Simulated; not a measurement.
# S8Y4K2Cu2, PBE: a self-consistent calculation at fixed positions

Program: an electronic-structure code (development build), plane waves with its own PAW datasets. The cell is disordered. It was generated, and needn't be a real material.

## Input

Lengths are in Å, energies in eV and positions fractional. Keys for the starting density, mixing and convergence are left out.

```yaml
crystal:
  lattice:
    - [8.314602, 0.068427, 0.859367]
    - [0.883233, 8.005069, 0.51026]
    - [-0.693354, -0.730615, 6.060138]
  atoms:
    - { symbol: S, position: [0.837151, 0.339999, 0.941292] }
    - { symbol: S, position: [0.270576, 0.192506, 0.32749] }
    - { symbol: S, position: [0.107719, 0.54952, 0.320147] }
    - { symbol: S, position: [0.196496, 0.995665, 0.591587] }
    - { symbol: "Y", position: [0.682869, 0.059935, 0.101125] }
    - { symbol: "Y", position: [0.871958, 0.338187, 0.46127] }
    - { symbol: "Y", position: [0.547126, 0.871766, 0.549663] }
    - { symbol: "Y", position: [0.379029, 0.262081, 0.781118] }
    - { symbol: S, position: [0.246768, 0.695239, 0.603204] }
    - { symbol: S, position: [0.851448, 0.753646, 0.812045] }
    - { symbol: K, position: [0.318301, 0.868377, 0.040591] }
    - { symbol: K, position: [0.472799, 0.477888, 0.285929] }
    - { symbol: S, position: [0.843332, 0.025584, 0.669951] }
    - { symbol: S, position: [0.010541, 0.9997, 0.287614] }
    - { symbol: Cu, position: [0.105808, 0.553527, 0.901013] }
    - { symbol: Cu, position: [0.600075, 0.549804, 0.812039] }
kpoints:
  mp_grid: { grid: [2, 3, 3], shift: [0.0, 0.0, 0.5] }
magnetization:
  spin_polarized: false
scf:
  occupations: { method: fermi_dirac }
  lower_state_search: "off"
hamiltonian:
  pseudopotentials: { kind: paw }
  xc: pbe
basis:
  ecutwfc: 420
```

## Result

- Free energy: -38939.2598 eV per cell, -2433.7037 eV per atom (its zero depends on the PAW datasets)
- Energy extrapolated to zero smearing: -38939.0453 eV per cell
- Valence electrons: 148
- k-points at the start of the run: 10
- Spin: not polarised

Electrons near each atom are the smooth valence density's integral over a sphere (radii in Å: S 1.32, Y 1.40, K 1.40, Cu 1.40). The spheres may overlap, only waves up to 11 Å⁻¹ are summed, and the values aren't ionic charges.

| Atom | Electrons |
|---|---|
| S 1 | 5.15 |
| S 2 | 5.16 |
| S 3 | 5.16 |
| S 4 | 5.26 |
| Y 5 | 8.76 |
| Y 6 | 8.67 |
| Y 7 | 8.78 |
| Y 8 | 8.72 |
| S 9 | 5.19 |
| S 10 | 5.12 |
| K 11 | 7.90 |
| K 12 | 7.93 |
| S 13 | 5.18 |
| S 14 | 5.21 |
| Cu 15 | 18.16 |
| Cu 16 | 18.20 |

Long-wave Fourier components of the smooth valence density, as the integral over the cell of the density times exp(-iG·r), in electrons:

| h k l | d, Å | Re | Im |
|---|---|---|---|
| 1 0 0 | 8.295 | -5.38 | -3.44 |
| 0 1 0 | 7.990 | -18.9 | 3.93 |
| 1 1 0 | 6.145 | 4.92 | 0.91 |
| 0 0 1 | 6.129 | 9.17 | 24.1 |
| 1 -1 0 | 5.431 | -8.72 | 5.28 |
| 0 1 -1 | 5.029 | -2.90 | 23.9 |
| 1 0 -1 | 4.938 | 6.63 | 5.92 |
| 1 0 1 | 4.921 | -4.28 | -5.81 |
| 0 1 1 | 4.713 | -27.3 | -12.9 |
| 1 1 -1 | 4.462 | -5.16 | 19.0 |
| 1 1 1 | 4.226 | 0.15 | 9.17 |
| 1 -1 1 | 4.155 | -2.77 | 3.01 |
| 2 0 0 | 4.148 | 1.73 | -14.6 |
| 0 2 0 | 3.995 | 29.4 | -7.02 |

This state isn't known to be the ground state.
